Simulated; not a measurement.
# Se2CrK, LDA with spin-orbit coupling: a self-consistent calculation at fixed positions

Program: an electronic-structure code (development build), plane waves with its own PAW datasets. The cell is a crystal's, with a point defect. It was generated, and needn't be a real material.

## Input

Lengths are in Å, energies in eV and positions fractional. Keys for the starting density, mixing and convergence are left out.

```yaml
crystal:
  lattice:
    - [0.015038, 3.69822, 0.032228]
    - [3.213209, -1.836085, -0.024276]
    - [-1.046188, 1.782101, -7.205476]
  atoms:
    - { symbol: Se, position: [0.775832, 0.693084, 0.192021] }
    - { symbol: Cr, position: [0.197139, 0.279796, 0.824409], spin: 3, spin_axis: [-0.15249, -0.75599, 0.63658] }
    - { symbol: Se, position: [0.46347, 0.978923, 0.991755] }
    - { symbol: K, position: [0.024874, 0.491849, 0.497338] }
kpoints:
  mp_grid: { grid: [6, 6, 3], shift: [0.5, 0.0, 0.0] }
magnetization:
  noncollinear: true
  spin_orbit: true
scf:
  occupations: { method: fermi_dirac }
hamiltonian:
  pseudopotentials: { kind: paw_fr }
  xc: lda
basis:
  ecutwfc: 420
```

## Result

- Free energy: -15583.7467 eV per cell, -3895.9367 eV per atom (its zero depends on the PAW datasets)
- Energy extrapolated to zero smearing: -15583.7020 eV per cell
- Valence electrons: 55
- k-points at the start of the run: 108
- Spin: spinor wavefunctions
- Total spin moment of the cell: about (-2.7, -2.5, -0.2) μB

Electrons near each atom are the smooth valence density's integral over a sphere (radii in Å: Se 1.40, Cr 1.40, K 1.40). The spheres may overlap, only waves up to 11 Å⁻¹ are summed, and the values aren't ionic charges. The spin moments are the program's own, under a smooth weight round each atom that overlaps its neighbours', so an atom can show some of a neighbour's spin and they needn't add up to the total.

| Atom | Electrons | Spin moment (x, y, z), μB |
|---|---|---|
| Se 1 | 15.12 | 0.02, 0.02, 0.00 |
| Cr 2 | 13.26 | -2.21, -2.11, -0.17 |
| Se 3 | 15.30 | 0.02, 0.02, 0.00 |
| K 4 | 7.96 | -0.03, -0.03, 0.00 |

Long-wave Fourier components of the smooth valence density, as its integral over the cell times exp(-iG·r), in electrons:

| h k l | d, Å | Re | Im |
|---|---|---|---|
| 0 0 1 | 7.223 | 18.0 | -1.76 |
| 0 0 2 | 3.612 | 2.42 | 1.99 |
| 1 0 0 | 3.189 | -0.72 | -1.39 |
| 0 1 0 | 3.188 | 0.08 | 2.29 |
| 1 -1 1 | 3.153 | -8.15 | -4.10 |
| 0 1 -1 | 3.083 | -4.10 | -1.59 |
| 1 -1 0 | 3.080 | 1.88 | -0.71 |
| 1 0 1 | 3.075 | 4.63 | -1.53 |
| 1 0 -1 | 2.782 | -30.0 | -2.20 |
| 0 1 1 | 2.775 | 29.6 | 3.62 |
| 1 -1 2 | 2.731 | -32.5 | 0.24 |
| 1 -1 -1 | 2.594 | 9.12 | 0.22 |
| 0 1 -2 | 2.578 | -3.85 | -2.77 |
| 1 0 2 | 2.568 | 5.11 | -5.05 |

This state isn't known to be the ground state.
